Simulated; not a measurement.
# Ca2Cu2F8O4, a composed functional: a self-consistent calculation at fixed positions

Program: an electronic-structure code (development build), plane waves with its own PAW datasets. The cell is a known structure type with other elements put in, at an estimated volume. It was generated, and needn't be a real material.

## Input

Lengths are in Å, energies in eV and positions fractional. Keys for the starting density, mixing and convergence are left out.

```yaml
crystal:
  lattice:
    - [4.95202578, 0.0, 0.0]
    - [-2.34265908, 6.4120318, 0.0]
    - [-0.59262969, -1.65282342, 6.77102292]
  atoms:
    - { symbol: Ca, position: [0.3562, 0.3876, 0.2225] }
    - { symbol: Ca, position: [0.6438, 0.6124, 0.7775] }
    - { symbol: Cu, position: [0.9945, 0.8281, 0.3384] }
    - { symbol: Cu, position: [0.0055, 0.1719, 0.6616] }
    - { symbol: F, position: [0.2315, 0.6851, 0.2942] }
    - { symbol: F, position: [0.7685, 0.3149, 0.7058] }
    - { symbol: F, position: [0.1998, 0.0205, 0.208] }
    - { symbol: F, position: [0.8002, 0.9795, 0.792] }
    - { symbol: F, position: [0.7342, 0.6746, 0.1146] }
    - { symbol: F, position: [0.2658, 0.3254, 0.8854] }
    - { symbol: F, position: [0.2343, 0.3701, 0.5394] }
    - { symbol: F, position: [0.7657, 0.6299, 0.4606] }
    - { symbol: O, position: [0.7835, 0.2524, 0.1499] }
    - { symbol: O, position: [0.2165, 0.7476, 0.8501] }
    - { symbol: O, position: [0.2202, 0.9948, 0.5884] }
    - { symbol: O, position: [0.7798, 0.0052, 0.4116] }
kpoints:
  mp_grid: { grid: [4, 3, 3], shift: [0.5, 0.0, 0.0] }
magnetization:
  spin_polarized: false
scf:
  occupations: { method: fermi_dirac, width: 0.0616 }
  lower_state_search: "off"
hamiltonian:
  pseudopotentials: { kind: paw }
  xc: { exchange: rpw86, correlation: lda }
basis:
  ecutwfc: 420
```

## Result

- Free energy: -25996.3306 eV per cell, -1624.7707 eV per atom (its zero depends on the PAW datasets)
- Energy extrapolated to zero smearing: -25996.1661 eV per cell
- Valence electrons: 138
- k-points at the start of the run: 18
- Spin: not polarised

Electrons near each atom are the smooth valence density's integral over a sphere (radii in Å: Ca 1.40, Cu 1.40, F 0.96, O 0.95). The spheres may overlap, only waves up to 11 Å⁻¹ are summed, and the values aren't ionic charges.

| Atom | Electrons |
|---|---|
| Ca 1 | 8.41 |
| Ca 2 | 8.41 |
| Cu 3 | 20.25 |
| Cu 4 | 20.25 |
| F 5 | 6.71 |
| F 6 | 6.71 |
| F 7 | 6.66 |
| F 8 | 6.66 |
| F 9 | 6.74 |
| F 10 | 6.74 |
| F 11 | 6.72 |
| F 12 | 6.72 |
| O 13 | 5.20 |
| O 14 | 5.20 |
| O 15 | 5.39 |
| O 16 | 5.39 |

Long-wave Fourier components of the smooth valence density, as its integral over the cell times exp(-iG·r), in electrons:

| h k l | d, Å | Re | Im |
|---|---|---|---|
| 0 0 1 | 6.771 | -21.6 | 0.00 |
| 0 1 0 | 6.229 | 7.61 | 0.00 |
| 0 1 -1 | 5.246 | -36.9 | 0.00 |
| 1 0 0 | 4.588 | 33.1 | 0.00 |
| 1 -1 0 | 4.587 | 35.4 | 0.00 |
| 1 0 -1 | 4.125 | -11.5 | 0.00 |
| 0 1 1 | 4.123 | 15.6 | 0.00 |
| 1 -1 1 | 3.817 | -33.5 | 0.00 |
| 1 -1 -1 | 3.778 | 18.2 | 0.00 |
| 1 0 1 | 3.539 | -27.0 | 0.00 |
| 0 0 2 | 3.385 | -31.6 | 0.00 |
| 0 1 -2 | 3.324 | 27.8 | 0.00 |
| 1 1 0 | 3.178 | 16.4 | 0.00 |
| 1 1 -1 | 3.178 | -29.6 | 0.00 |

This state isn't known to be the ground state.
